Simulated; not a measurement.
# Br2N2Hf2, a composed functional: a self-consistent calculation at fixed positions

Program: an electronic-structure code (development build), plane waves with its own PAW datasets. The cell is strained, with displaced atoms. It was generated, and needn't be a real material.

## Input

Lengths are in Å, energies in eV and positions fractional. Keys for the starting density, mixing and convergence are left out.

```yaml
crystal:
  lattice:
    - [3.951698, 0.039082, 0.156245]
    - [0.033808, 3.595728, 0.01847]
    - [0.32809, 0.044836, 8.539559]
  atoms:
    - { symbol: Br, position: [0.276656, 0.240188, 0.345019] }
    - { symbol: Br, position: [0.752728, 0.74619, 0.663042] }
    - { symbol: "N", position: [0.196724, 0.282147, 0.965816] }
    - { symbol: "N", position: [0.770556, 0.76983, 0.03118] }
    - { symbol: Hf, position: [0.250221, 0.742358, 0.092785] }
    - { symbol: Hf, position: [0.687325, 0.256529, 0.912711] }
kpoints:
  mp_grid: { grid: [5, 5, 2], shift: [0.0, 0.5, 0.0] }
magnetization:
  spin_polarized: false
scf:
  occupations: { method: fermi_dirac, width: 0.0314 }
  lower_state_search: "off"
hamiltonian:
  pseudopotentials: { kind: paw }
  xc: { exchange: b88, correlation: vwn5 }
basis:
  ecutwfc: 420
```

## Result

- Free energy: -38144.2250 eV per cell, -6357.3708 eV per atom (its zero depends on the PAW datasets)
- Energy extrapolated to zero smearing: -38144.2250 eV per cell
- Valence electrons: 76
- k-points at the start of the run: 26
- Spin: not polarised

Electrons near each atom are the smooth valence density's integral over a sphere (radii in Å: Br 1.40, N 1.02, Hf 1.40). The spheres may overlap, only waves up to 11 Å⁻¹ are summed, and the values aren't ionic charges.

| Atom | Electrons |
|---|---|
| Br 1 | 6.14 |
| Br 2 | 6.16 |
| N 3 | 5.27 |
| N 4 | 5.25 |
| Hf 5 | 24.52 |
| Hf 6 | 24.60 |

Long-wave Fourier components of the smooth valence density, as its integral over the cell times exp(-iG·r), in electrons:

| h k l | d, Å | Re | Im |
|---|---|---|---|
| 0 0 1 | 8.520 | 43.7 | -0.43 |
| 0 0 2 | 4.260 | 21.7 | -0.26 |
| 1 0 0 | 3.942 | -6.53 | -1.27 |
| 1 0 1 | 3.689 | -29.4 | -3.65 |
| 0 1 0 | 3.595 | -1.88 | 0.05 |
| 1 0 -1 | 3.476 | 19.9 | 2.44 |
| 0 1 1 | 3.323 | 13.7 | -0.58 |
| 0 1 -1 | 3.301 | -17.2 | 0.28 |
| 1 0 2 | 3.012 | -23.9 | -5.68 |
| 0 0 3 | 2.840 | 6.71 | -0.03 |
| 1 0 -2 | 2.787 | 20.4 | 6.14 |
| 0 1 2 | 2.760 | 35.9 | -1.31 |
| 0 1 -2 | 2.735 | -37.4 | -1.01 |
| 1 1 0 | 2.682 | 20.2 | 6.92 |

This state isn't known to be the ground state.
